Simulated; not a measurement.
# Sn2P2Be3S3, PBE: a self-consistent calculation at fixed positions

Program: an electronic-structure code (development build), plane waves with its own PAW datasets. The cell is a stack of two films. It was generated, and needn't be a real material.

## Input

Lengths are in Å, energies in eV and positions fractional. Keys for the starting density, mixing and convergence are left out.

```yaml
crystal:
  lattice:
    - [3.628795, 0.006478, 0.001777]
    - [-0.006478, -3.625149, -0.002034]
    - [0.006803, 0.007787, 13.849254]
  atoms:
    - { symbol: Sn, position: [0.049271, 0.426854, 0.116179] }
    - { symbol: Sn, position: [0.546772, 0.899043, 0.340734] }
    - { symbol: P, position: [0.430806, 0.948571, 0.144977] }
    - { symbol: P, position: [0.042502, 0.41389, 0.385783] }
    - { symbol: Be, position: [0.874339, 0.838214, 0.553156] }
    - { symbol: Be, position: [0.373073, 0.366387, 0.701008] }
    - { symbol: Be, position: [0.859827, 0.923107, 0.853779] }
    - { symbol: S, position: [0.362625, 0.890533, 0.615708] }
    - { symbol: S, position: [0.860731, 0.362581, 0.76677] }
    - { symbol: S, position: [0.322606, 0.819278, 0.916878] }
kpoints:
  mp_grid: { grid: [5, 5, 2], shift: [0.0, 0.0, 0.0] }
magnetization:
  spin_polarized: false
scf:
  occupations: { method: cold, width: 0.0278 }
  lower_state_search: "off"
hamiltonian:
  pseudopotentials: { kind: paw }
  xc: pbe
basis:
  ecutwfc: 420
```

## Result

- Free energy: -16545.5085 eV per cell, -1654.5509 eV per atom (its zero depends on the PAW datasets)
- Energy extrapolated to zero smearing: -16545.5087 eV per cell
- Valence electrons: 62
- k-points at the start of the run: 26
- Spin: not polarised

Electrons near each atom are the smooth valence density's integral over a sphere (radii in Å: Sn 1.40, P 1.39, Be 1.31, S 1.32). The spheres may overlap, only waves up to 11 Å⁻¹ are summed, and the values aren't ionic charges.

| Atom | Electrons |
|---|---|
| Sn 1 | 12.42 |
| Sn 2 | 12.30 |
| P 3 | 4.80 |
| P 4 | 4.51 |
| Be 5 | 1.91 |
| Be 6 | 2.45 |
| Be 7 | 2.47 |
| S 8 | 5.59 |
| S 9 | 5.62 |
| S 10 | 5.39 |

Long-wave Fourier components of the smooth valence density, as its integral over the cell times exp(-iG·r), in electrons:

| h k l | d, Å | Re | Im |
|---|---|---|---|
| 0 0 1 | 13.849 | 2.28 | -11.0 |
| 0 0 2 | 6.925 | -6.55 | -0.67 |
| 0 0 3 | 4.616 | 3.57 | -9.91 |
| 1 0 0 | 3.629 | -1.03 | -4.47 |
| 0 1 0 | 3.625 | 1.90 | 4.00 |
| 1 0 1 | 3.511 | 8.39 | -2.26 |
| 1 0 -1 | 3.509 | 8.97 | -5.83 |
| 0 1 -1 | 3.508 | -9.19 | -3.15 |
| 0 1 1 | 3.506 | -6.43 | -4.73 |
| 0 0 4 | 3.462 | -21.2 | -6.54 |
| 1 0 2 | 3.216 | -3.14 | -14.8 |
| 0 1 -2 | 3.213 | 5.68 | -7.62 |
| 1 0 -2 | 3.213 | 8.85 | 5.69 |
| 0 1 2 | 3.210 | -8.25 | 10.9 |

This state isn't known to be the ground state.
